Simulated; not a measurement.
# NiHg2, PBE: a self-consistent calculation at fixed positions

Program: an electronic-structure code (development build), plane waves with its own PAW datasets. The cell is a known structure type with other elements put in, then strained and with its atoms displaced. It was generated, and needn't be a real material.

## Input

Lengths are in Å, energies in eV and positions fractional. Keys for the starting density, mixing and convergence are left out.

```yaml
crystal:
  lattice:
    - [4.530861, 0.037913, -0.091272]
    - [0.037913, 4.612399, -0.007819]
    - [-0.060126, -0.005151, 2.97612]
  atoms:
    - { symbol: Ni, position: [0.04541, 0.054379, 0.907341] }
    - { symbol: Hg, position: [0.969064, 0.565829, 0.514778] }
    - { symbol: Hg, position: [0.565046, 0.003894, 0.640172] }
kpoints:
  mp_grid: { grid: [4, 4, 6], shift: [0.5, 0.0, 0.0] }
magnetization:
  spin_polarized: false
scf:
  occupations: { method: fermi_dirac }
  lower_state_search: "off"
hamiltonian:
  pseudopotentials: { kind: paw }
  xc: pbe
basis:
  ecutwfc: 420
```

## Result

- Free energy: -33465.5426 eV per cell, -11155.1809 eV per atom (its zero depends on the PAW datasets)
- Energy extrapolated to zero smearing: -33465.5108 eV per cell
- Valence electrons: 58
- k-points at the start of the run: 48
- Spin: not polarised

Electrons near each atom are the smooth valence density's integral over a sphere (radii in Å: Ni 1.38, Hg 1.40). The spheres may overlap, only waves up to 11 Å⁻¹ are summed, and the values aren't ionic charges.

| Atom | Electrons |
|---|---|
| Ni 1 | 17.70 |
| Hg 2 | 18.66 |
| Hg 3 | 18.78 |

Long-wave Fourier components of the smooth valence density, as its integral over the cell times exp(-iG·r), in electrons:

| h k l | d, Å | Re | Im |
|---|---|---|---|
| 0 1 0 | 4.612 | 16.3 | 0.77 |
| 1 0 0 | 4.528 | 16.2 | 5.00 |
| 1 1 0 | 3.258 | -13.6 | 0.21 |
| 1 -1 0 | 3.205 | -8.98 | -1.79 |
| 0 0 1 | 2.974 | -8.89 | 18.2 |
| 1 0 -1 | 2.533 | 7.26 | -7.68 |
| 0 1 -1 | 2.503 | 10.5 | -21.1 |
| 0 1 1 | 2.496 | 14.6 | 6.14 |
| 1 0 1 | 2.441 | 4.24 | -7.19 |
| 0 2 0 | 2.306 | 25.0 | -14.8 |
| 2 0 0 | 2.264 | 24.6 | -9.43 |
| 1 1 -1 | 2.231 | 21.3 | -7.87 |
| 1 -1 -1 | 2.209 | 24.5 | 4.36 |
| 1 1 1 | 2.163 | 21.7 | -11.6 |

This state isn't known to be the ground state.
